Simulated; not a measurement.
# Y2Li2Mn4O10, PBE +U: a self-consistent calculation at fixed positions

Program: an electronic-structure code (development build), plane waves with its own PAW datasets. The cell is a known structure type with other elements put in, at an estimated volume. It was generated, and needn't be a real material.

## Input

Lengths are in Å, energies in eV and positions fractional. Keys for the starting density, mixing and convergence are left out.

```yaml
crystal:
  lattice:
    - [7.45102673, 0.0, 0.0]
    - [0.0, 3.71164121, 0.0]
    - [0.0, 0.0, 7.17114497]
  atoms:
    - { symbol: "Y", position: [0.0, 0.0, 0.5] }
    - { symbol: "Y", position: [0.5, 0.0, 0.5] }
    - { symbol: Li, position: [0.0, 0.0, 0.0] }
    - { symbol: Li, position: [0.5, 0.0, 0.0] }
    - { symbol: Mn, position: [0.25, 0.5, 0.26414], spin: 4.5 }
    - { symbol: Mn, position: [0.75, 0.5, 0.26414], spin: 4.5 }
    - { symbol: Mn, position: [0.25, 0.5, 0.73586], spin: -4.5 }
    - { symbol: Mn, position: [0.75, 0.5, 0.73586], spin: -4.5 }
    - { symbol: O, position: [0.25, 0.5, 0.0] }
    - { symbol: O, position: [0.75, 0.5, 0.0] }
    - { symbol: O, position: [0.25, 0.0, 0.314] }
    - { symbol: O, position: [0.75, 0.0, 0.314] }
    - { symbol: O, position: [0.25, 0.0, 0.686] }
    - { symbol: O, position: [0.75, 0.0, 0.686] }
    - { symbol: O, position: [0.0, 0.5, 0.3125] }
    - { symbol: O, position: [0.5, 0.5, 0.3125] }
    - { symbol: O, position: [0.0, 0.5, 0.6875] }
    - { symbol: O, position: [0.5, 0.5, 0.6875] }
kpoints:
  mp_grid: { grid: [3, 5, 3], shift: [0.5, 0.0, 0.0] }
magnetization:
  spin_polarized: true
scf:
  occupations: { method: fermi_dirac, width: 0.026 }
hamiltonian:
  pseudopotentials: { kind: paw }
  xc: pbe
  hubbard:
    projectors: all-electron-ortho-atomic
    sites: [{ species: Mn, l: d, u_eff: 6.75 }]
basis:
  ecutwfc: 420
```

## Result

- Free energy: -29375.8682 eV per cell, -1631.9927 eV per atom (its zero depends on the PAW datasets)
- Energy extrapolated to zero smearing: -29375.8682 eV per cell
- Valence electrons: 148
- k-points at the start of the run: 12
- Spin: collinear
- Total spin moment of the cell: about 0.0 μB

Electrons near each atom are the smooth valence density's integral over a sphere (radii in Å: Y 1.40, Li 1.40, Mn 1.40, O 0.95). The spheres may overlap, only waves up to 11 Å⁻¹ are summed, and the values aren't ionic charges. The spin moments are the program's own, from other spheres that don't overlap.

| Atom | Electrons | Spin moment, μB |
|---|---|---|
| Y 1 | 9.27 | 0.00 |
| Y 2 | 9.27 | 0.00 |
| Li 3 | 2.30 | 0.00 |
| Li 4 | 2.30 | 0.00 |
| Mn 5 | 15.54 | 3.23 |
| Mn 6 | 15.54 | 3.23 |
| Mn 7 | 15.54 | -3.23 |
| Mn 8 | 15.54 | -3.23 |
| O 9 | 5.72 | 0.00 |
| O 10 | 5.72 | 0.00 |
| O 11 | 5.83 | -0.03 |
| O 12 | 5.83 | -0.03 |
| O 13 | 5.83 | 0.03 |
| O 14 | 5.83 | 0.03 |
| O 15 | 5.82 | -0.04 |
| O 16 | 5.82 | -0.04 |
| O 17 | 5.82 | 0.04 |
| O 18 | 5.82 | 0.04 |

Long-wave Fourier components of the smooth valence density, as its integral over the cell times exp(-iG·r), in electrons:

| h k l | d, Å | Re | Im |
|---|---|---|---|
| 0 0 1 | 7.171 | -24.5 | 0.00 |
| 2 0 0 | 3.725 | -38.7 | 0.00 |
| 0 1 0 | 3.712 | -38.6 | 0.00 |
| 0 0 2 | 3.586 | -45.1 | 0.00 |
| 2 0 1 | 3.306 | -13.8 | 0.00 |
| 2 0 -1 | 3.306 | -13.8 | 0.00 |
| 0 1 1 | 3.296 | -14.1 | 0.00 |
| 0 1 -1 | 3.296 | -14.1 | 0.00 |
| 2 1 0 | 2.629 | 25.0 | 0.00 |
| 2 -1 0 | 2.629 | 25.0 | 0.00 |
| 2 0 2 | 2.583 | 40.3 | 0.00 |
| 2 0 -2 | 2.583 | 40.3 | 0.00 |
| 0 1 2 | 2.579 | 40.7 | 0.00 |
| 0 1 -2 | 2.579 | 40.7 | 0.00 |

This state isn't known to be the ground state.
